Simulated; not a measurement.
# Ba2I2F2, r2SCAN: a self-consistent calculation at fixed positions

Program: an electronic-structure code (development build), plane waves with its own PAW datasets. The cell matches entry 9011175 of the Crystallography Open Database, at 1.006 times its volume per atom.

## Input

Lengths are in Å, energies in eV and positions fractional. Keys for the starting density, mixing and convergence are left out.

```yaml
crystal:
  lattice:
    - [4.663842, 0.0, 0.0]
    - [0.0, 4.663842, 0.0]
    - [0.0, 0.0, 7.978837]
  atoms:
    - { symbol: Ba, position: [0.25, 0.25, 0.1704] }
    - { symbol: Ba, position: [0.75, 0.75, 0.8296] }
    - { symbol: I, position: [0.25, 0.25, 0.6522] }
    - { symbol: I, position: [0.75, 0.75, 0.3478] }
    - { symbol: F, position: [0.75, 0.25, 0.0] }
    - { symbol: F, position: [0.25, 0.75, 0.0] }
kpoints:
  mp_grid: { grid: [4, 4, 3], shift: [0.5, 0.5, 0.5] }
magnetization:
  spin_polarized: false
scf:
  occupations: { method: fermi_dirac, width: 0.0858 }
  lower_state_search: "off"
hamiltonian:
  pseudopotentials: { kind: paw }
  xc: r2scan
basis:
  ecutwfc: 500
```

## Result

- Free energy: -28617.8799 eV per cell, -4769.6467 eV per atom (its zero depends on the PAW datasets)
- Energy extrapolated to zero smearing: -28617.8799 eV per cell
- Valence electrons: 68
- k-points at the start of the run: 6
- Spin: not polarised

Electrons near each atom are the smooth valence density's integral over a sphere (radii in Å: Ba 1.40, I 1.40, F 0.96). The spheres may overlap, only waves up to 11 Å⁻¹ are summed, and the values aren't ionic charges.

| Atom | Electrons |
|---|---|
| Ba 1 | 7.32 |
| Ba 2 | 7.32 |
| I 3 | 15.17 |
| I 4 | 15.17 |
| F 5 | 6.73 |
| F 6 | 6.73 |

Long-wave Fourier components of the smooth valence density, as its integral over the cell times exp(-iG·r), in electrons:

| h k l | d, Å | Re | Im |
|---|---|---|---|
| 0 0 1 | 7.979 | 3.48 | 0.00 |
| 0 1 1 | 4.026 | 11.4 | 0.00 |
| 0 1 -1 | 4.026 | -11.4 | 0.00 |
| 1 0 1 | 4.026 | 11.4 | 0.00 |
| 1 0 -1 | 4.026 | -11.4 | 0.00 |
| 0 0 2 | 3.989 | -1.52 | 0.00 |
| 1 1 0 | 3.298 | -18.3 | 0.00 |
| 1 -1 0 | 3.298 | 18.3 | 0.00 |
| 1 1 1 | 3.048 | 19.7 | 0.00 |
| 1 1 -1 | 3.048 | 19.7 | 0.00 |
| 1 -1 1 | 3.048 | -19.7 | 0.00 |
| 1 -1 -1 | 3.048 | -19.7 | 0.00 |
| 0 1 2 | 3.032 | -25.2 | 0.00 |
| 0 1 -2 | 3.032 | 25.2 | 0.00 |

This state isn't known to be the ground state.
